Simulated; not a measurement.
# Ag3Tb3Re3, PBE: a self-consistent calculation at fixed positions

Program: an electronic-structure code (development build), plane waves with its own PAW datasets. The cell is a known structure type with other elements put in, then strained and with its atoms displaced. It was generated, and needn't be a real material.

## Input

Lengths are in Å, energies in eV and positions fractional. Keys for the starting density, mixing and convergence are left out.

```yaml
crystal:
  lattice:
    - [7.481732, -0.074919, 0.045268]
    - [-3.805748, 6.259356, 0.006449]
    - [0.0262, 0.019437, 3.976322]
  atoms:
    - { symbol: Ag, position: [0.986713, 0.975703, 0.064178] }
    - { symbol: Tb, position: [0.553025, 0.005597, 0.083498] }
    - { symbol: Tb, position: [0.35179, 0.368265, 0.020043] }
    - { symbol: Tb, position: [0.983189, 0.528571, 0.006673] }
    - { symbol: Re, position: [0.267253, 0.021622, 0.451806] }
    - { symbol: Re, position: [0.712503, 0.702893, 0.425644] }
    - { symbol: Re, position: [0.002828, 0.246256, 0.5179] }
    - { symbol: Ag, position: [0.341543, 0.693372, 0.498749] }
    - { symbol: Ag, position: [0.674202, 0.335167, 0.496015] }
kpoints:
  mp_grid: { grid: [3, 3, 5], shift: [0.5, 0.0, 0.5] }
magnetization:
  spin_polarized: false
scf:
  occupations: { method: fermi_dirac }
  lower_state_search: "off"
hamiltonian:
  pseudopotentials: { kind: paw }
  xc: pbe
basis:
  ecutwfc: 420
```

## Result

- Free energy: -85184.0769 eV per cell, -9464.8974 eV per atom (its zero depends on the PAW datasets)
- Energy extrapolated to zero smearing: -85182.9450 eV per cell
- Valence electrons: 159
- k-points at the start of the run: 23
- Spin: not polarised

Electrons near each atom are the smooth valence density's integral over a sphere (radii in Å: Ag 1.40, Tb 1.40, Re 1.40). The spheres may overlap, only waves up to 11 Å⁻¹ are summed, and the values aren't ionic charges.

| Atom | Electrons |
|---|---|
| Ag 1 | 18.51 |
| Tb 2 | 17.14 |
| Tb 3 | 17.05 |
| Tb 4 | 17.00 |
| Re 5 | 13.60 |
| Re 6 | 13.44 |
| Re 7 | 13.47 |
| Ag 8 | 18.36 |
| Ag 9 | 18.47 |

Long-wave Fourier components of the smooth valence density, as its integral over the cell times exp(-iG·r), in electrons:

| h k l | d, Å | Re | Im |
|---|---|---|---|
| 1 -1 0 | 6.470 | -3.71 | -0.82 |
| 1 0 0 | 6.353 | -0.69 | -4.43 |
| 0 1 0 | 6.221 | 0.60 | -8.26 |
| 0 0 1 | 3.976 | -6.05 | -22.5 |
| 2 -1 0 | 3.740 | 23.5 | -3.98 |
| 1 -2 0 | 3.659 | 19.1 | 0.33 |
| 1 1 0 | 3.596 | 2.78 | -6.16 |
| 1 -1 1 | 3.397 | 6.24 | -3.47 |
| 1 0 1 | 3.395 | 17.4 | -0.15 |
| 1 -1 -1 | 3.378 | 11.8 | 5.07 |
| 0 1 1 | 3.365 | 11.5 | -15.3 |
| 1 0 -1 | 3.347 | 11.8 | -7.50 |
| 0 1 -1 | 3.335 | 3.65 | 7.21 |
| 2 -2 0 | 3.235 | 27.2 | -1.17 |

This state isn't known to be the ground state.
